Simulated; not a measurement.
# Rh8Li8O15, r2SCAN: a self-consistent calculation at fixed positions

Program: an electronic-structure code (development build), plane waves with its own PAW datasets. The cell is a crystal's, with a point defect. It was generated, and needn't be a real material.

## Input

Lengths are in Å, energies in eV and positions fractional. Keys for the starting density, mixing and convergence are left out.

```yaml
crystal:
  lattice:
    - [4.400885, 2.516395, -0.068927]
    - [-4.365125, 4.257676, -4.653565]
    - [-1.612901, 5.998738, 4.838329]
  atoms:
    - { symbol: Rh, position: [0.002518, 0.004968, 0.00369] }
    - { symbol: Rh, position: [0.996701, 0.504066, 0.501958] }
    - { symbol: Rh, position: [0.00092, 0.74912, 0.750865] }
    - { symbol: Rh, position: [0.502061, 0.623484, 0.622149] }
    - { symbol: Rh, position: [0.993682, 0.249631, 0.252306] }
    - { symbol: Rh, position: [0.500749, 0.87677, 0.873346] }
    - { symbol: Rh, position: [0.495352, 0.120417, 0.129092] }
    - { symbol: Rh, position: [0.498421, 0.376791, 0.375772] }
    - { symbol: Li, position: [0.999214, 0.871528, 0.37917] }
    - { symbol: Li, position: [0.50001, 0.74981, 0.250671] }
    - { symbol: Li, position: [0.000985, 0.374529, 0.868128] }
    - { symbol: Li, position: [0.499066, 0.998674, 0.498625] }
    - { symbol: Li, position: [0.999501, 0.619613, 0.126102] }
    - { symbol: Li, position: [0.498578, 0.25101, 0.750469] }
    - { symbol: Li, position: [0.49987, 0.505069, 0.998031] }
    - { symbol: Li, position: [0.00226, 0.127688, 0.627535] }
    - { symbol: O, position: [0.252117, 0.749018, 0.498609] }
    - { symbol: O, position: [0.240898, 0.001, 0.744828] }
    - { symbol: O, position: [0.756049, 0.622949, 0.373808] }
    - { symbol: O, position: [0.247137, 0.247671, 0.004737] }
    - { symbol: O, position: [0.255005, 0.50388, 0.252722] }
    - { symbol: O, position: [0.749384, 0.123655, 0.869821] }
    - { symbol: O, position: [0.759407, 0.378184, 0.123318] }
    - { symbol: O, position: [0.248485, 0.875578, 0.130422] }
    - { symbol: O, position: [0.246613, 0.371307, 0.626655] }
    - { symbol: O, position: [0.744441, 0.996742, 0.255283] }
    - { symbol: O, position: [0.253576, 0.62987, 0.872369] }
    - { symbol: O, position: [0.743455, 0.49541, 0.753514] }
    - { symbol: O, position: [0.250229, 0.131155, 0.376932] }
    - { symbol: O, position: [0.754347, 0.749791, 0.002089] }
    - { symbol: O, position: [0.753483, 0.24819, 0.502734] }
kpoints:
  mp_grid: { grid: [4, 3, 3], shift: [0.5, 0.0, 0.0] }
magnetization:
  spin_polarized: false
scf:
  occupations: { method: fermi_dirac }
  lower_state_search: "off"
hamiltonian:
  pseudopotentials: { kind: paw }
  xc: r2scan
basis:
  ecutwfc: 500
```

## Result

- Free energy: -61493.4754 eV per cell, -1983.6605 eV per atom (its zero depends on the PAW datasets)
- Energy extrapolated to zero smearing: -61493.4710 eV per cell
- Valence electrons: 250
- k-points at the start of the run: 18
- Spin: not polarised

Electrons near each atom are the smooth valence density's integral over a sphere (radii in Å: Rh 1.40, Li 1.40, O 0.95). The spheres may overlap, only waves up to 11 Å⁻¹ are summed, and the values aren't ionic charges.

| Atom | Electrons |
|---|---|
| Rh 1 | 16.58 |
| Rh 2 | 16.65 |
| Rh 3 | 16.47 |
| Rh 4 | 16.48 |
| Rh 5 | 16.63 |
| Rh 6 | 16.48 |
| Rh 7 | 16.58 |
| Rh 8 | 16.63 |
| Li 9 | 3.39 |
| Li 10 | 3.57 |
| Li 11 | 3.49 |
| Li 12 | 3.35 |
| Li 13 | 3.56 |
| Li 14 | 3.54 |
| Li 15 | 3.46 |
| Li 16 | 3.55 |
| O 17 | 5.73 |
| O 18 | 5.70 |
| O 19 | 5.74 |
| O 20 | 5.73 |
| O 21 | 5.71 |
| O 22 | 5.71 |
| O 23 | 5.71 |
| O 24 | 5.72 |
| O 25 | 5.72 |
| O 26 | 5.72 |
| O 27 | 5.72 |
| O 28 | 5.71 |
| O 29 | 5.73 |
| O 30 | 5.69 |
| O 31 | 5.71 |

Long-wave Fourier components of the smooth valence density, as its integral over the cell times exp(-iG·r), in electrons:

| h k l | d, Å | Re | Im |
|---|---|---|---|
| 0 0 1 | 7.545 | 2.52 | -4.34 |
| 0 1 0 | 7.322 | -3.96 | -3.84 |
| 0 1 1 | 5.933 | 6.51 | -0.56 |
| 1 0 0 | 4.817 | 0.49 | -5.13 |
| 0 1 -1 | 4.766 | 90.6 | 5.59 |
| 1 -1 0 | 4.586 | -3.84 | -3.92 |
| 1 0 1 | 4.579 | 3.94 | 3.62 |
| 1 -1 1 | 4.084 | 5.00 | 0.43 |
| 0 0 2 | 3.773 | -1.43 | 4.51 |
| 1 -1 -1 | 3.773 | -0.03 | 4.77 |
| 1 1 1 | 3.708 | -0.62 | 4.27 |
| 0 1 2 | 3.694 | -4.61 | 3.01 |
| 1 0 -1 | 3.686 | -2.71 | 2.98 |
| 0 2 0 | 3.661 | 0.75 | -6.61 |

This state isn't known to be the ground state.
